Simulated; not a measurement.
# O2S2La2Cu2, r2SCAN: a self-consistent calculation at fixed positions

Program: an electronic-structure code (development build), plane waves with its own PAW datasets. The cell matches entry 1532334 of the Crystallography Open Database, at 1.033 times its volume per atom.

## Input

Lengths are in Å, energies in eV and positions fractional. Keys for the starting density, mixing and convergence are left out.

```yaml
crystal:
  lattice:
    - [4.040077, 0.0, 0.0]
    - [0.0, 4.040077, 0.0]
    - [0.0, 0.0, 8.61084]
  atoms:
    - { symbol: O, position: [0.25, 0.75, 0.0] }
    - { symbol: O, position: [0.75, 0.25, 0.0] }
    - { symbol: S, position: [0.25, 0.25, 0.661] }
    - { symbol: S, position: [0.75, 0.75, 0.339] }
    - { symbol: La, position: [0.25, 0.25, 0.1478] }
    - { symbol: La, position: [0.75, 0.75, 0.8522] }
    - { symbol: Cu, position: [0.25, 0.75, 0.5] }
    - { symbol: Cu, position: [0.75, 0.25, 0.5] }
kpoints:
  mp_grid: { grid: [5, 5, 2], shift: [0.5, 0.5, 0.0] }
magnetization:
  spin_polarized: false
scf:
  occupations: { method: fermi_dirac }
  lower_state_search: "off"
hamiltonian:
  pseudopotentials: { kind: paw }
  xc: r2scan
basis:
  ecutwfc: 500
```

## Result

- Free energy: -28753.4920 eV per cell, -3594.1865 eV per atom (its zero depends on the PAW datasets)
- Energy extrapolated to zero smearing: -28753.4920 eV per cell
- Valence electrons: 84
- k-points at the start of the run: 12
- Spin: not polarised

Electrons near each atom are the smooth valence density's integral over a sphere (radii in Å: O 0.95, S 1.32, La 1.40, Cu 1.40). The spheres may overlap, only waves up to 11 Å⁻¹ are summed, and the values aren't ionic charges.

| Atom | Electrons |
|---|---|
| O 1 | 5.75 |
| O 2 | 5.75 |
| S 3 | 5.42 |
| S 4 | 5.42 |
| La 5 | 8.23 |
| La 6 | 8.23 |
| Cu 7 | 18.46 |
| Cu 8 | 18.46 |

Long-wave Fourier components of the smooth valence density, as its integral over the cell times exp(-iG·r), in electrons:

| h k l | d, Å | Re | Im |
|---|---|---|---|
| 0 0 1 | 8.611 | -19.3 | 0.00 |
| 0 0 2 | 4.305 | 36.6 | 0.00 |
| 0 1 1 | 3.658 | -2.56 | 0.00 |
| 0 1 -1 | 3.658 | 2.56 | 0.00 |
| 1 0 1 | 3.658 | -2.56 | 0.00 |
| 1 0 -1 | 3.658 | 2.56 | 0.00 |
| 0 1 2 | 2.946 | -12.1 | 0.00 |
| 0 1 -2 | 2.946 | 12.1 | 0.00 |
| 1 0 2 | 2.946 | -12.1 | 0.00 |
| 1 0 -2 | 2.946 | 12.1 | 0.00 |
| 0 0 3 | 2.870 | -21.9 | 0.00 |
| 1 1 0 | 2.857 | 25.2 | 0.00 |
| 1 -1 0 | 2.857 | -25.2 | 0.00 |
| 1 1 1 | 2.711 | -21.0 | 0.00 |

This state isn't known to be the ground state.
